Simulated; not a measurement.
# Rh2OsSi2, r2SCAN: a self-consistent calculation at fixed positions

Program: an electronic-structure code (development build), plane waves with its own PAW datasets. The cell is a known structure type with other elements put in, then strained and with its atoms displaced. It was generated, and needn't be a real material.

## Input

Lengths are in Å, energies in eV and positions fractional. Keys for the starting density, mixing and convergence are left out.

```yaml
crystal:
  lattice:
    - [0.103975, 3.9576, -0.026235]
    - [3.979693, 0.103975, -0.000816]
    - [2.042782, 2.06127, -4.501646]
  atoms:
    - { symbol: Rh, position: [0.794836, 0.25315, 0.511774] }
    - { symbol: Rh, position: [0.240788, 0.7625, 0.503805] }
    - { symbol: Os, position: [0.969549, 0.025654, 0.999511] }
    - { symbol: Si, position: [0.378768, 0.38959, 0.229601] }
    - { symbol: Si, position: [0.614215, 0.62968, 0.752251] }
kpoints:
  mp_grid: { grid: [5, 5, 4], shift: [0.0, 0.0, 0.0] }
magnetization:
  spin_polarized: false
scf:
  occupations: { method: tetrahedron }
  lower_state_search: "off"
hamiltonian:
  pseudopotentials: { kind: paw }
  xc: r2scan
basis:
  ecutwfc: 500
```

## Result

- Free energy: -25505.2743 eV per cell, -5101.0549 eV per atom (its zero depends on the PAW datasets)
- Valence electrons: 58
- k-points at the start of the run: 51
- Spin: not polarised

Electrons near each atom are the smooth valence density's integral over a sphere (radii in Å: Rh 1.40, Os 1.40, Si 1.40). The spheres may overlap, only waves up to 11 Å⁻¹ are summed, and the values aren't ionic charges.

| Atom | Electrons |
|---|---|
| Rh 1 | 16.90 |
| Rh 2 | 16.86 |
| Os 3 | 14.51 |
| Si 4 | 4.32 |
| Si 5 | 4.46 |

Long-wave Fourier components of the smooth valence density, as its integral over the cell times exp(-iG·r), in electrons:

| h k l | d, Å | Re | Im |
|---|---|---|---|
| 0 0 1 | 4.488 | -14.7 | 1.41 |
| 1 0 1 | 3.636 | 3.37 | 2.68 |
| 0 1 0 | 3.635 | 8.88 | -1.63 |
| 0 1 1 | 3.635 | 8.02 | -1.70 |
| 1 0 0 | 3.600 | 12.2 | 1.54 |
| 1 1 1 | 2.880 | -9.39 | 4.65 |
| 1 -1 0 | 2.733 | -10.0 | 4.25 |
| 1 1 2 | 2.434 | 23.6 | -4.14 |
| 1 1 0 | 2.413 | 23.8 | -2.57 |
| 1 0 2 | 2.401 | 11.0 | 0.67 |
| 0 1 -1 | 2.391 | 6.37 | -1.18 |
| 0 1 2 | 2.390 | 6.94 | -1.00 |
| 1 0 -1 | 2.370 | 4.70 | 1.44 |
| 1 -1 1 | 2.344 | 22.4 | 0.55 |

This state isn't known to be the ground state.
